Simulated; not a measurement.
# Ti2C2N6, a composed functional: a self-consistent calculation at fixed positions

Program: an electronic-structure code (development build), plane waves with its own PAW datasets. The cell is a known structure type with other elements put in, at an estimated volume. It was generated, and needn't be a real material.

## Input

Lengths are in Å, energies in eV and positions fractional. Keys for the starting density, mixing and convergence are left out.

```yaml
crystal:
  lattice:
    - [4.67957957, 0.0, 0.0]
    - [-2.33978929, 4.052642, 0.0]
    - [-2.33978929, 1.350881, 5.03715615]
  atoms:
    - { symbol: Ti, position: [0.0, 0.0, 0.0] }
    - { symbol: Ti, position: [0.5, 0.5, 0.5] }
    - { symbol: C, position: [0.25, 0.75, 0.75] }
    - { symbol: C, position: [0.75, 0.25, 0.25] }
    - { symbol: "N", position: [0.5264, 0.75, 0.75] }
    - { symbol: "N", position: [0.25, 0.0264, 0.75] }
    - { symbol: "N", position: [0.9736, 0.4736, 0.75] }
    - { symbol: "N", position: [0.4736, 0.25, 0.25] }
    - { symbol: "N", position: [0.75, 0.9736, 0.25] }
    - { symbol: "N", position: [0.0264, 0.5264, 0.25] }
kpoints:
  mp_grid: { grid: [5, 5, 4], shift: [0.0, 0.0, 0.0] }
magnetization:
  spin_polarized: false
scf:
  occupations: { method: gaussian, width: 0.0438 }
  lower_state_search: "off"
hamiltonian:
  pseudopotentials: { kind: paw }
  xc: { exchange: r2scan, correlation: pbe }
basis:
  ecutwfc: 500
```

## Result

- Free energy: -7823.6085 eV per cell, -782.3609 eV per atom (its zero depends on the PAW datasets)
- Energy extrapolated to zero smearing: -7823.6056 eV per cell
- Valence electrons: 62
- k-points at the start of the run: 33
- Spin: not polarised

Electrons near each atom are the smooth valence density's integral over a sphere (radii in Å: Ti 1.40, C 1.06, N 1.02). The spheres may overlap, only waves up to 11 Å⁻¹ are summed, and the values aren't ionic charges.

| Atom | Electrons |
|---|---|
| Ti 1 | 11.06 |
| Ti 2 | 11.06 |
| C 3 | 5.75 |
| C 4 | 5.75 |
| N 5 | 5.30 |
| N 6 | 5.30 |
| N 7 | 5.30 |
| N 8 | 5.30 |
| N 9 | 5.30 |
| N 10 | 5.30 |

Long-wave Fourier components of the smooth valence density, as its integral over the cell times exp(-iG·r), in electrons:

| h k l | d, Å | Re | Im |
|---|---|---|---|
| 0 1 1 | 3.571 | 6.02 | 0.00 |
| 1 0 -1 | 3.571 | 6.02 | 0.00 |
| 1 -1 0 | 3.571 | 6.02 | 0.00 |
| 0 1 -1 | 2.763 | 21.3 | 0.00 |
| 1 0 1 | 2.763 | 21.3 | 0.00 |
| 1 -1 -2 | 2.763 | 21.3 | 0.00 |
| 0 0 2 | 2.519 | -8.73 | 0.00 |
| 1 1 0 | 2.340 | 7.68 | 0.00 |
| 1 -2 -1 | 2.340 | 7.67 | 0.00 |
| 2 -1 -1 | 2.340 | 7.67 | 0.00 |
| 1 1 -1 | 2.122 | -10.9 | 0.00 |
| 1 -2 0 | 2.122 | 10.9 | 0.00 |
| 1 -2 -2 | 2.122 | -10.9 | 0.00 |
| 1 1 1 | 2.122 | 10.9 | 0.00 |

This state isn't known to be the ground state.
